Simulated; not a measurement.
# In4Eu2, r2SCAN: a self-consistent calculation at fixed positions

Program: an electronic-structure code (development build), plane waves with its own PAW datasets. The cell matches entry 1524594 of the Crystallography Open Database, at 1.016 times its volume per atom.

## Input

Lengths are in Å, energies in eV and positions fractional. Keys for the starting density, mixing and convergence are left out.

```yaml
crystal:
  lattice:
    - [5.00075715, 0.0, 0.0]
    - [-2.50037857, 4.33078636, 0.0]
    - [0.0, 0.0, 7.9097403]
  atoms:
    - { symbol: In, position: [0.3333, 0.6667, 0.454] }
    - { symbol: In, position: [0.6666, 0.3333, 0.954] }
    - { symbol: In, position: [0.3333, 0.6667, 0.046] }
    - { symbol: In, position: [0.6667, 0.3334, 0.546] }
    - { symbol: Eu, position: [0.0, 0.0, 0.25] }
    - { symbol: Eu, position: [0.0, 0.0, 0.75] }
kpoints:
  mp_grid: { grid: [4, 4, 3], shift: [0.0, 0.0, 0.0] }
magnetization:
  spin_polarized: true
scf:
  occupations: { method: fermi_dirac }
hamiltonian:
  pseudopotentials: { kind: paw }
  xc: r2scan
basis:
  ecutwfc: 500
```

## Result

- Free energy: -40011.5644 eV per cell, -6668.5941 eV per atom (its zero depends on the PAW datasets)
- Energy extrapolated to zero smearing: -40011.5177 eV per cell
- Valence electrons: 86
- k-points at the start of the run: 17
- Spin: collinear
- Total spin moment of the cell: about 14.1 μB

Electrons near each atom are the smooth valence density's integral over a sphere (radii in Å: In 1.40, Eu 1.40). The spheres may overlap, only waves up to 11 Å⁻¹ are summed, and the values aren't ionic charges. The spin moments are the program's own, from other spheres that don't overlap.

| Atom | Electrons | Spin moment, μB |
|---|---|---|
| In 1 | 11.51 | -0.03 |
| In 2 | 11.51 | -0.03 |
| In 3 | 11.51 | -0.03 |
| In 4 | 11.51 | -0.03 |
| Eu 5 | 14.81 | 6.88 |
| Eu 6 | 14.81 | 6.88 |

Long-wave Fourier components of the smooth valence density, as its integral over the cell times exp(-iG·r), in electrons:

| h k l | d, Å | Re | Im |
|---|---|---|---|
| 1 0 0 | 4.331 | 5.39 | 0.00 |
| 0 1 0 | 4.331 | 5.39 | 0.00 |
| 1 -1 0 | 4.331 | 5.38 | -0.01 |
| 0 0 2 | 3.955 | 7.40 | 0.00 |
| 1 0 1 | 3.799 | -9.02 | 0.00 |
| 1 0 -1 | 3.799 | 9.01 | 0.00 |
| 0 1 1 | 3.799 | 9.02 | 0.00 |
| 0 1 -1 | 3.799 | -9.01 | 0.00 |
| 1 -1 1 | 3.799 | 9.02 | 0.00 |
| 1 -1 -1 | 3.799 | -9.02 | 0.00 |
| 0 1 2 | 2.920 | -31.3 | 0.00 |
| 0 1 -2 | 2.920 | -31.3 | 0.00 |
| 1 0 2 | 2.920 | -31.3 | 0.00 |
| 1 0 -2 | 2.920 | -31.3 | 0.00 |

This state isn't known to be the ground state.
